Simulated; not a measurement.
# ZrN, PBE0: a self-consistent calculation at fixed positions

Program: an electronic-structure code (development build), plane waves with its own PAW datasets. The cell is a known structure type with other elements put in, at an estimated volume. It was generated, and needn't be a real material.

## Input

Lengths are in Å, energies in eV and positions fractional. Keys for the starting density, mixing and convergence are left out.

```yaml
crystal:
  lattice:
    - [0.0, 2.382606, 2.382606]
    - [2.382606, 0.0, 2.382606]
    - [2.382606, 2.382606, 0.0]
  atoms:
    - { symbol: Zr, position: [0.0, 0.0, 0.0] }
    - { symbol: "N", position: [0.5, 0.5, 0.5] }
kpoints:
  mp_grid: { grid: [4, 4, 4], shift: [0, 0, 0] }
magnetization:
  spin_polarized: false
scf:
  occupations: { method: gaussian, width: 0.0291 }
hamiltonian:
  pseudopotentials: { kind: paw }
  xc: pbe0
basis:
  ecutwfc: 420
```

## Result

The hybrid ran on the mesh above. Its free energy and density were then corrected to a 6×6×6 mesh, by adding the change that a PBE run showed between the two meshes.

- Free energy: -4573.0455 eV per cell, -2286.5228 eV per atom (its zero depends on the PAW datasets)
- Valence electrons: 17
- k-points at the start of the run: 8
- Spin: not polarised

Electrons near each atom are the smooth valence density's integral over a sphere (radii in Å: Zr 1.40, N 1.02). The spheres may overlap, only waves up to 11 Å⁻¹ are summed, and the values aren't ionic charges.

| Atom | Electrons |
|---|---|
| Zr 1 | 10.00 |
| N 2 | 4.87 |

Long-wave Fourier components of the smooth valence density, as its integral over the cell times exp(-iG·r), in electrons:

| h k l | d, Å | Re | Im |
|---|---|---|---|
| 0 0 1 | 2.751 | 2.07 | 0.00 |
| 0 1 0 | 2.751 | 2.07 | 0.00 |
| 1 0 0 | 2.751 | 2.07 | 0.00 |
| 1 1 1 | 2.751 | 2.07 | 0.00 |
| 0 1 1 | 2.383 | 6.99 | 0.00 |
| 1 0 1 | 2.383 | 6.99 | 0.00 |
| 1 1 0 | 2.383 | 6.99 | 0.00 |
| 1 2 1 | 1.685 | 3.46 | 0.00 |
| 2 1 1 | 1.685 | 3.46 | 0.00 |
| 0 1 -1 | 1.685 | 3.46 | 0.00 |
| 1 0 -1 | 1.685 | 3.46 | 0.00 |
| 1 1 2 | 1.685 | 3.46 | 0.00 |
| 1 -1 0 | 1.685 | 3.46 | 0.00 |
| 0 1 2 | 1.437 | 0.37 | 0.00 |

This state isn't known to be the ground state.
